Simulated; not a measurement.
# Lu2Pt2Si4, r2SCAN: a self-consistent calculation at fixed positions

Program: an electronic-structure code (development build), plane waves with its own PAW datasets. The cell is a known structure type with other elements put in, at an estimated volume, with no exact symmetry. It was generated, and needn't be a real material.

## Input

Lengths are in Å, energies in eV and positions fractional. Keys for the starting density, mixing and convergence are left out.

```yaml
crystal:
  lattice:
    - [4.01907019, -0.05718018, 0.0406199]
    - [2.12100223, -7.90460589, 0.10914454]
    - [-0.04014619, 0.04503862, -4.00498431]
  atoms:
    - { symbol: Lu, position: [0.112963, 0.789061, 0.752314] }
    - { symbol: Lu, position: [0.889138, 0.219505, 0.253974] }
    - { symbol: Pt, position: [0.263538, 0.374625, 0.723223] }
    - { symbol: Pt, position: [0.669405, 0.625569, 0.228673] }
    - { symbol: Si, position: [0.724243, 0.512965, 0.758533] }
    - { symbol: Si, position: [0.302575, 0.482657, 0.274006] }
    - { symbol: Si, position: [0.466846, 0.105558, 0.730432] }
    - { symbol: Si, position: [0.561039, 0.924901, 0.245394] }
kpoints:
  mp_grid: { grid: [5, 3, 5], shift: [0.0, 0.0, 0.5] }
magnetization:
  spin_polarized: false
scf:
  occupations: { method: cold, width: 0.0581 }
  lower_state_search: "off"
hamiltonian:
  pseudopotentials: { kind: paw }
  xc: r2scan
basis:
  ecutwfc: 500
```

## Result

- Free energy: -57120.5938 eV per cell, -7140.0742 eV per atom (its zero depends on the PAW datasets)
- Energy extrapolated to zero smearing: -57120.5936 eV per cell
- Valence electrons: 102
- k-points at the start of the run: 38
- Spin: not polarised

Electrons near each atom are the smooth valence density's integral over a sphere (radii in Å: Lu 1.40, Pt 1.40, Si 1.40). The spheres may overlap, only waves up to 11 Å⁻¹ are summed, and the values aren't ionic charges.

| Atom | Electrons |
|---|---|
| Lu 1 | 22.91 |
| Lu 2 | 23.01 |
| Pt 3 | 18.14 |
| Pt 4 | 17.98 |
| Si 5 | 5.05 |
| Si 6 | 5.06 |
| Si 7 | 3.98 |
| Si 8 | 3.63 |

Long-wave Fourier components of the smooth valence density, as its integral over the cell times exp(-iG·r), in electrons:

| h k l | d, Å | Re | Im |
|---|---|---|---|
| 0 1 0 | 7.872 | -14.3 | -0.89 |
| 0 0 1 | 4.004 | -1.06 | -0.10 |
| 0 2 0 | 3.936 | -30.3 | 1.69 |
| 1 1 0 | 3.919 | 16.0 | -3.07 |
| 1 0 0 | 3.867 | 17.8 | -1.38 |
| 0 1 -1 | 3.601 | 18.1 | 2.82 |
| 0 1 1 | 3.537 | -17.4 | 4.43 |
| 1 2 0 | 3.234 | 5.01 | 6.10 |
| 1 -1 0 | 3.148 | 2.44 | 3.84 |
| 0 2 -1 | 2.838 | 32.5 | -3.25 |
| 1 1 -1 | 2.836 | 36.9 | 0.63 |
| 1 0 -1 | 2.800 | -39.4 | -1.29 |
| 0 2 1 | 2.776 | -31.8 | -2.28 |
| 1 1 1 | 2.767 | -34.9 | -5.52 |

This state isn't known to be the ground state.
